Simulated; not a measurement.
# Fe2O2Cl2, a composed functional: a self-consistent calculation at fixed positions

Program: an electronic-structure code (development build), plane waves with its own PAW datasets. The cell is strained, with displaced atoms. It was generated, and needn't be a real material.

## Input

Lengths are in Å, energies in eV and positions fractional. Keys for the starting density, mixing and convergence are left out.

```yaml
crystal:
  lattice:
    - [3.964449, -0.052001, -0.045448]
    - [-0.045761, 3.424061, -0.059519]
    - [-0.092714, -0.137977, 7.64667]
  atoms:
    - { symbol: Fe, position: [0.996117, 0.512489, 0.091927], spin: 4.0 }
    - { symbol: Fe, position: [0.497429, 0.000101, 0.902038], spin: 4.0 }
    - { symbol: O, position: [0.986298, 0.995618, 0.91953] }
    - { symbol: O, position: [0.504855, 0.492329, 0.083131] }
    - { symbol: Cl, position: [0.005264, 0.012098, 0.307216] }
    - { symbol: Cl, position: [0.496739, 0.508753, 0.697242] }
kpoints:
  mp_grid: { grid: [5, 5, 3], shift: [0, 0, 0] }
magnetization:
  spin_polarized: true
scf:
  occupations: { method: fermi_dirac }
hamiltonian:
  pseudopotentials: { kind: paw }
  xc:
    exchange: pbe
    correlation: pbe
    exx: { coeff: 0.238, omega: 0.115 }
basis:
  ecutwfc: 420
```

## Result

- Free energy: -12255.4806 eV per cell, -2042.5801 eV per atom (its zero depends on the PAW datasets)
- Energy extrapolated to zero smearing: -12255.4806 eV per cell
- Valence electrons: 58
- k-points at the start of the run: 38
- Spin: collinear
- Total spin moment of the cell: about 10.0 μB

Electrons near each atom are the smooth valence density's integral over a sphere (radii in Å: Fe 1.40, O 0.95, Cl 1.28). The spheres may overlap, only waves up to 11 Å⁻¹ are summed, and the values aren't ionic charges. The spin moments are the program's own, from other spheres that don't overlap.

| Atom | Electrons | Spin moment, μB |
|---|---|---|
| Fe 1 | 15.44 | 3.94 |
| Fe 2 | 15.48 | 3.92 |
| O 3 | 5.73 | 0.42 |
| O 4 | 5.71 | 0.44 |
| Cl 5 | 6.27 | 0.21 |
| Cl 6 | 6.30 | 0.20 |

Long-wave Fourier components of the smooth valence density, as its integral over the cell times exp(-iG·r), in electrons:

| h k l | d, Å | Re | Im |
|---|---|---|---|
| 0 0 1 | 7.641 | 30.3 | 0.41 |
| 1 0 0 | 3.962 | -0.02 | 0.47 |
| 0 0 2 | 3.821 | 7.22 | 0.48 |
| 1 0 -1 | 3.553 | 0.07 | 17.4 |
| 1 0 1 | 3.483 | 0.26 | -15.8 |
| 0 1 0 | 3.421 | 0.04 | 0.75 |
| 0 1 -1 | 3.165 | -0.12 | -9.54 |
| 0 1 1 | 3.082 | -0.41 | 10.9 |
| 1 0 -2 | 2.784 | 0.76 | 9.15 |
| 1 0 2 | 2.718 | 1.19 | -8.28 |
| 1 -1 0 | 2.625 | -6.64 | -0.97 |
| 0 1 -2 | 2.596 | -1.19 | -29.0 |
| 1 1 0 | 2.556 | -6.84 | 0.53 |
| 0 0 3 | 2.547 | 0.34 | -0.45 |

This state isn't known to be the ground state.
